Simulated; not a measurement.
# Cu4NiSi2S7, PBE: a self-consistent calculation at fixed positions

Program: an electronic-structure code (development build), plane waves with its own PAW datasets. The cell is a slab in vacuum. It was generated, and needn't be a real material.

## Input

Lengths are in Å, energies in eV and positions fractional. Keys for the starting density, mixing and convergence are left out.

```yaml
crystal:
  lattice:
    - [8.517494, 0.0, 0.0]
    - [-0.087687, 5.394846, 0.0]
    - [0.0, 0.0, 15.247069]
  atoms:
    - { symbol: Cu, position: [0.924503, 0.725998, 0.293834] }
    - { symbol: Cu, position: [0.224887, 0.218807, 0.342134] }
    - { symbol: Ni, position: [0.091299, 0.181976, 0.124811] }
    - { symbol: Cu, position: [0.642023, 0.181799, 0.217067] }
    - { symbol: Cu, position: [0.460065, 0.225081, 0.031742] }
    - { symbol: Si, position: [0.778112, 0.662618, 0.062603] }
    - { symbol: Si, position: [0.316604, 0.667801, 0.173103] }
    - { symbol: S, position: [0.749044, 0.973154, 0.317474] }
    - { symbol: S, position: [0.446521, 0.460851, 0.296336] }
    - { symbol: S, position: [0.82383, 0.506591, 0.178931] }
    - { symbol: S, position: [0.225327, 0.482214, 0.077998] }
    - { symbol: S, position: [0.891694, 0.907803, 0.018503] }
    - { symbol: S, position: [0.133841, 0.928901, 0.230772] }
    - { symbol: S, position: [0.506561, 0.928392, 0.117919] }
kpoints:
  mp_grid: { grid: [2, 4, 1], shift: [0.0, 0.0, 0.0] }
magnetization:
  spin_polarized: false
scf:
  occupations: { method: fermi_dirac }
  lower_state_search: "off"
hamiltonian:
  pseudopotentials: { kind: paw }
  xc: pbe
basis:
  ecutwfc: 420
```

## Result

- Free energy: -39922.3959 eV per cell, -2851.5997 eV per atom (its zero depends on the PAW datasets)
- Energy extrapolated to zero smearing: -39922.2003 eV per cell
- Valence electrons: 144
- k-points at the start of the run: 6
- Spin: not polarised

Electrons near each atom are the smooth valence density's integral over a sphere (radii in Å: Cu 1.40, Ni 1.38, Si 1.40, S 1.32). The spheres may overlap, only waves up to 11 Å⁻¹ are summed, and the values aren't ionic charges.

| Atom | Electrons |
|---|---|
| Cu 1 | 18.77 |
| Cu 2 | 18.12 |
| Ni 3 | 17.62 |
| Cu 4 | 18.65 |
| Cu 5 | 18.31 |
| Si 6 | 4.26 |
| Si 7 | 3.80 |
| S 8 | 5.43 |
| S 9 | 5.15 |
| S 10 | 5.50 |
| S 11 | 5.71 |
| S 12 | 5.62 |
| S 13 | 5.48 |
| S 14 | 5.45 |

Long-wave Fourier components of the smooth valence density, as its integral over the cell times exp(-iG·r), in electrons:

| h k l | d, Å | Re | Im |
|---|---|---|---|
| 0 0 1 | 15.247 | 39.0 | -102 |
| 1 0 0 | 8.516 | 4.17 | -6.20 |
| 0 0 2 | 7.623 | -29.9 | -19.7 |
| 1 0 1 | 7.435 | -11.7 | -10.7 |
| 1 0 -1 | 7.435 | -10.9 | 10.1 |
| 1 0 2 | 5.680 | -12.9 | -7.09 |
| 1 0 -2 | 5.680 | -18.7 | -20.2 |
| 0 1 0 | 5.395 | 18.0 | -36.8 |
| 0 1 1 | 5.086 | -14.2 | -30.6 |
| 0 1 -1 | 5.086 | 27.6 | -6.82 |
| 0 0 3 | 5.082 | 24.5 | -0.57 |
| 1 -1 0 | 4.591 | 25.7 | -24.9 |
| 1 1 0 | 4.524 | -25.7 | 29.5 |
| 0 1 2 | 4.404 | -17.4 | -12.4 |

This state isn't known to be the ground state.
